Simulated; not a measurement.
# Si2Os2Th, r2SCAN: a self-consistent calculation at fixed positions

Program: an electronic-structure code (development build), plane waves with its own PAW datasets. The cell is a known structure type with other elements put in, at an estimated volume. It was generated, and needn't be a real material.

## Input

Lengths are in Å, energies in eV and positions fractional. Keys for the starting density, mixing and convergence are left out.

```yaml
crystal:
  lattice:
    - [0.0, 4.187018, 0.0]
    - [4.187018, 0.0, 0.0]
    - [2.093509, 2.093509, -5.030025]
  atoms:
    - { symbol: Si, position: [0.375, 0.375, 0.25] }
    - { symbol: Si, position: [0.625, 0.625, 0.75] }
    - { symbol: Os, position: [0.75, 0.25, 0.5] }
    - { symbol: Os, position: [0.25, 0.75, 0.5] }
    - { symbol: Th, position: [0.0, 0.0, 0.0] }
kpoints:
  mp_grid: { grid: [5, 5, 4], shift: [0.5, 0.5, 0.0] }
magnetization:
  spin_polarized: false
scf:
  occupations: { method: fermi_dirac }
  lower_state_search: "off"
hamiltonian:
  pseudopotentials: { kind: paw }
  xc: r2scan
basis:
  ecutwfc: 500
```

## Result

- Free energy: -37321.9654 eV per cell, -7464.3931 eV per atom (its zero depends on the PAW datasets)
- Energy extrapolated to zero smearing: -37321.9165 eV per cell
- Valence electrons: 52
- k-points at the start of the run: 33
- Spin: not polarised

Electrons near each atom are the smooth valence density's integral over a sphere (radii in Å: Si 1.40, Os 1.40, Th 1.40). The spheres may overlap, only waves up to 11 Å⁻¹ are summed, and the values aren't ionic charges.

| Atom | Electrons |
|---|---|
| Si 1 | 3.98 |
| Si 2 | 3.98 |
| Os 3 | 15.10 |
| Os 4 | 15.10 |
| Th 5 | 8.50 |

Long-wave Fourier components of the smooth valence density, as its integral over the cell times exp(-iG·r), in electrons:

| h k l | d, Å | Re | Im |
|---|---|---|---|
| 0 0 1 | 5.030 | -18.3 | 0.00 |
| 0 1 0 | 3.866 | 3.16 | 0.00 |
| 0 1 1 | 3.866 | 3.16 | 0.00 |
| 1 0 0 | 3.866 | 3.16 | 0.00 |
| 1 0 1 | 3.866 | 3.16 | 0.00 |
| 1 1 1 | 2.961 | -12.3 | 0.00 |
| 1 -1 0 | 2.961 | -12.3 | 0.00 |
| 0 1 2 | 2.617 | 3.68 | 0.00 |
| 0 1 -1 | 2.617 | 3.69 | 0.00 |
| 1 0 2 | 2.617 | 3.68 | 0.00 |
| 1 0 -1 | 2.617 | 3.69 | 0.00 |
| 1 1 0 | 2.551 | 17.5 | 0.00 |
| 1 1 2 | 2.551 | 17.6 | 0.00 |
| 1 -1 1 | 2.551 | 17.6 | 0.00 |

This state isn't known to be the ground state.
